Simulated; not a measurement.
# Ba2O6YbSn, PBE: a self-consistent calculation at fixed positions

Program: an electronic-structure code (development build), plane waves with its own PAW datasets. The cell is a known structure type with other elements put in, at an estimated volume. It was generated, and needn't be a real material.

## Input

Lengths are in Å, energies in eV and positions fractional. Keys for the starting density, mixing and convergence are left out.

```yaml
crystal:
  lattice:
    - [0.0, 4.284624, 4.284624]
    - [4.284624, 0.0, 4.284624]
    - [4.284624, 4.284624, 0.0]
  atoms:
    - { symbol: Ba, position: [0.25, 0.25, 0.25] }
    - { symbol: Ba, position: [0.75, 0.75, 0.75] }
    - { symbol: O, position: [0.75, 0.25, 0.25] }
    - { symbol: O, position: [0.25, 0.75, 0.25] }
    - { symbol: O, position: [0.25, 0.75, 0.75] }
    - { symbol: O, position: [0.75, 0.25, 0.75] }
    - { symbol: O, position: [0.25, 0.25, 0.75] }
    - { symbol: O, position: [0.75, 0.75, 0.25] }
    - { symbol: Yb, position: [0.0, 0.0, 0.0] }
    - { symbol: Sn, position: [0.5, 0.5, 0.5] }
kpoints:
  mp_grid: { grid: [4, 4, 4], shift: [0.0, 0.0, 0.0] }
magnetization:
  spin_polarized: false
scf:
  occupations: { method: gaussian, width: 0.1669 }
  lower_state_search: "off"
hamiltonian:
  pseudopotentials: { kind: paw }
  xc: pbe
basis:
  ecutwfc: 420
```

## Result

- Free energy: -35131.5722 eV per cell, -3513.1572 eV per atom (its zero depends on the PAW datasets)
- Energy extrapolated to zero smearing: -35131.5043 eV per cell
- Valence electrons: 94
- k-points at the start of the run: 8
- Spin: not polarised

Electrons near each atom are the smooth valence density's integral over a sphere (radii in Å: Ba 1.40, O 0.95, Yb 1.40, Sn 1.40). The spheres may overlap, only waves up to 11 Å⁻¹ are summed, and the values aren't ionic charges.

| Atom | Electrons |
|---|---|
| Ba 1 | 7.34 |
| Ba 2 | 7.34 |
| O 3 | 5.63 |
| O 4 | 5.63 |
| O 5 | 5.63 |
| O 6 | 5.63 |
| O 7 | 5.63 |
| O 8 | 5.63 |
| Yb 9 | 22.47 |
| Sn 10 | 12.42 |

Long-wave Fourier components of the smooth valence density, as its integral over the cell times exp(-iG·r), in electrons:

| h k l | d, Å | Re | Im |
|---|---|---|---|
| 0 0 1 | 4.947 | 9.34 | 0.00 |
| 0 1 0 | 4.947 | 9.34 | 0.00 |
| 1 0 0 | 4.947 | 9.34 | 0.00 |
| 1 1 1 | 4.947 | 9.34 | 0.00 |
| 0 1 1 | 4.285 | 28.9 | 0.00 |
| 1 0 1 | 4.285 | 28.9 | 0.00 |
| 1 1 0 | 4.285 | 28.9 | 0.00 |
| 0 1 -1 | 3.030 | 22.3 | 0.00 |
| 1 0 -1 | 3.030 | 22.3 | 0.00 |
| 1 1 2 | 3.030 | 22.3 | 0.00 |
| 1 -1 0 | 3.030 | 22.3 | 0.00 |
| 1 2 1 | 3.030 | 22.3 | 0.00 |
| 2 1 1 | 3.030 | 22.3 | 0.00 |
| 0 1 2 | 2.584 | 7.71 | 0.00 |

This state isn't known to be the ground state.
